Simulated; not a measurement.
# Dy2, PBE: a self-consistent calculation at fixed positions

Program: an electronic-structure code (development build), plane waves with its own PAW datasets. The cell is a known structure type with other elements put in, at an estimated volume. It was generated, and needn't be a real material.

## Input

Lengths are in Å, energies in eV and positions fractional. Keys for the starting density, mixing and convergence are left out.

```yaml
crystal:
  lattice:
    - [3.23041, 0.0, 0.0]
    - [-1.615205, 2.797621, 0.0]
    - [0.0, 0.0, 5.167584]
  atoms:
    - { symbol: Dy, position: [0.3333, 0.6667, 0.25], spin: 5, spin_axis: [0.0, 0.0, 1.0] }
    - { symbol: Dy, position: [0.6666, 0.3333, 0.75], spin: -5, spin_axis: [0.0, 0.0, 1.0] }
kpoints:
  mp_grid: { grid: [6, 6, 4], shift: [0.0, 0.0, 0.0] }
magnetization:
  noncollinear: true
  spin_orbit: false
scf:
  occupations: { method: fermi_dirac, width: 0.0507 }
hamiltonian:
  pseudopotentials: { kind: paw }
  xc: pbe
basis:
  ecutwfc: 420
```

## Result

- Free energy: -21209.8627 eV per cell, -10604.9313 eV per atom (its zero depends on the PAW datasets)
- Energy extrapolated to zero smearing: -21209.8233 eV per cell
- Valence electrons: 40
- k-points at the start of the run: 144 (the crystal's symmetry wasn't imposed)
- Spin: spinor wavefunctions
- Total spin moment of the cell: about (0.0, 0.0, 0.0) μB

Electrons near each atom are the smooth valence density's integral over a sphere (radii in Å: Dy 1.40). The spheres may overlap, only waves up to 11 Å⁻¹ are summed, and the values aren't ionic charges. The spin moments are the program's own, under a smooth weight round each atom that overlaps its neighbours', so an atom can show some of a neighbour's spin and they needn't add up to the total.

| Atom | Electrons | Spin moment (x, y, z), μB |
|---|---|---|
| Dy 1 | 18.12 | 0.00, 0.01, 4.57 |
| Dy 2 | 18.12 | 0.00, 0.01, -4.57 |

Long-wave Fourier components of the smooth valence density, as its integral over the cell times exp(-iG·r), in electrons:

| h k l | d, Å | Re | Im |
|---|---|---|---|
| 0 1 0 | 2.798 | -11.9 | 0.00 |
| 1 0 0 | 2.798 | -11.9 | 0.00 |
| 1 -1 0 | 2.798 | -11.9 | 0.00 |
| 0 0 2 | 2.584 | -22.3 | 0.00 |
| 0 1 1 | 2.460 | 18.5 | 0.00 |
| 0 1 -1 | 2.460 | -18.5 | 0.00 |
| 1 0 1 | 2.460 | -18.5 | -0.01 |
| 1 0 -1 | 2.460 | 18.5 | 0.00 |
| 1 -1 1 | 2.460 | 18.5 | 0.01 |
| 1 -1 -1 | 2.460 | -18.5 | 0.00 |
| 0 1 2 | 1.898 | 8.07 | 0.00 |
| 0 1 -2 | 1.898 | 8.07 | 0.00 |
| 1 0 2 | 1.898 | 8.07 | 0.00 |
| 1 0 -2 | 1.898 | 8.07 | 0.00 |

This state isn't known to be the ground state. An open f shell has many self-consistent states, and a run often ends in a higher one.
